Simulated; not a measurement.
# Au8Pr4, PBE +U: a self-consistent calculation at fixed positions

Program: an electronic-structure code (development build), plane waves with its own PAW datasets. The cell matches entry 1510458 of the Crystallography Open Database, at 1.025 times its volume per atom.

## Input

Lengths are in Å, energies in eV and positions fractional. Keys for the starting density, mixing and convergence are left out.

```yaml
crystal:
  lattice:
    - [-4.71054495, 7.09808142, 8.24547015]
    - [2.35527247, -3.54904071, 4.12273508]
    - [2.35527247, 3.54904071, -4.12273508]
  atoms:
    - { symbol: Au, position: [0.108, 0.165, 0.051] }
    - { symbol: Au, position: [0.608, 0.165, 0.051] }
    - { symbol: Au, position: [0.307, 0.165, 0.449] }
    - { symbol: Au, position: [0.807, 0.165, 0.449] }
    - { symbol: Au, position: [0.392, 0.835, 0.949] }
    - { symbol: Au, position: [0.892, 0.835, 0.949] }
    - { symbol: Au, position: [0.193, 0.835, 0.551] }
    - { symbol: Au, position: [0.693, 0.835, 0.551] }
    - { symbol: Pr, position: [0.394, 0.538, 0.25] }
    - { symbol: Pr, position: [0.894, 0.538, 0.25] }
    - { symbol: Pr, position: [0.106, 0.462, 0.75] }
    - { symbol: Pr, position: [0.606, 0.462, 0.75] }
kpoints:
  mp_grid: { grid: [2, 5, 5], shift: [0.0, 0.5, 0.0] }
magnetization:
  spin_polarized: true
scf:
  occupations: { method: methfessel_paxton, width: 0.0102 }
hamiltonian:
  pseudopotentials: { kind: paw }
  xc: pbe
  hubbard:
    projectors: all-electron-ortho-atomic
    sites: [{ species: Pr, l: f, u_eff: 4.69 }]
basis:
  ecutwfc: 420
```

## Result

- Free energy: -132939.1740 eV per cell, -11078.2645 eV per atom (its zero depends on the PAW datasets)
- Energy extrapolated to zero smearing: -132939.1740 eV per cell
- Valence electrons: 204
- k-points at the start of the run: 26
- Spin: collinear

Electrons near each atom are the smooth valence density's integral over a sphere (radii in Å: Au 1.40, Pr 1.40). The spheres may overlap, only waves up to 11 Å⁻¹ are summed, and the values aren't ionic charges. The spin moments are the program's own, from other spheres that don't overlap.

| Atom | Electrons | Spin moment, μB |
|---|---|---|
| Au 1 | 17.93 | 0.01 |
| Au 2 | 17.93 | 0.01 |
| Au 3 | 17.93 | 0.01 |
| Au 4 | 17.93 | 0.01 |
| Au 5 | 17.93 | 0.01 |
| Au 6 | 17.93 | 0.01 |
| Au 7 | 17.93 | 0.01 |
| Au 8 | 17.93 | 0.01 |
| Pr 9 | 10.32 | 2.09 |
| Pr 10 | 10.32 | 2.09 |
| Pr 11 | 10.32 | 2.09 |
| Pr 12 | 10.32 | 2.09 |

Long-wave Fourier components of the smooth valence density, as its integral over the cell times exp(-iG·r), in electrons:

| h k l | d, Å | Re | Im |
|---|---|---|---|
| 0 1 -1 | 5.379 | 26.1 | 0.00 |
| 2 0 0 | 5.379 | -26.1 | 0.00 |
| 2 1 -1 | 4.123 | -27.9 | 0.00 |
| 2 0 -1 | 4.090 | 28.5 | 0.00 |
| 0 1 0 | 4.090 | 28.5 | 0.00 |
| 2 -1 1 | 3.549 | 58.3 | 0.00 |
| 2 1 -2 | 2.843 | 33.8 | 0.00 |
| 0 2 -1 | 2.843 | 33.8 | 0.00 |
| 4 0 -1 | 2.843 | -33.8 | 0.00 |
| 2 1 0 | 2.843 | -33.8 | 0.00 |
| 0 2 -2 | 2.690 | -49.2 | 0.00 |
| 4 0 0 | 2.690 | -49.2 | 0.00 |
| 2 -2 1 | 2.681 | 52.3 | 0.00 |
| 0 1 -2 | 2.681 | 52.4 | 0.00 |

This state isn't known to be the ground state. An open f shell has many self-consistent states, and a run often ends in a higher one.
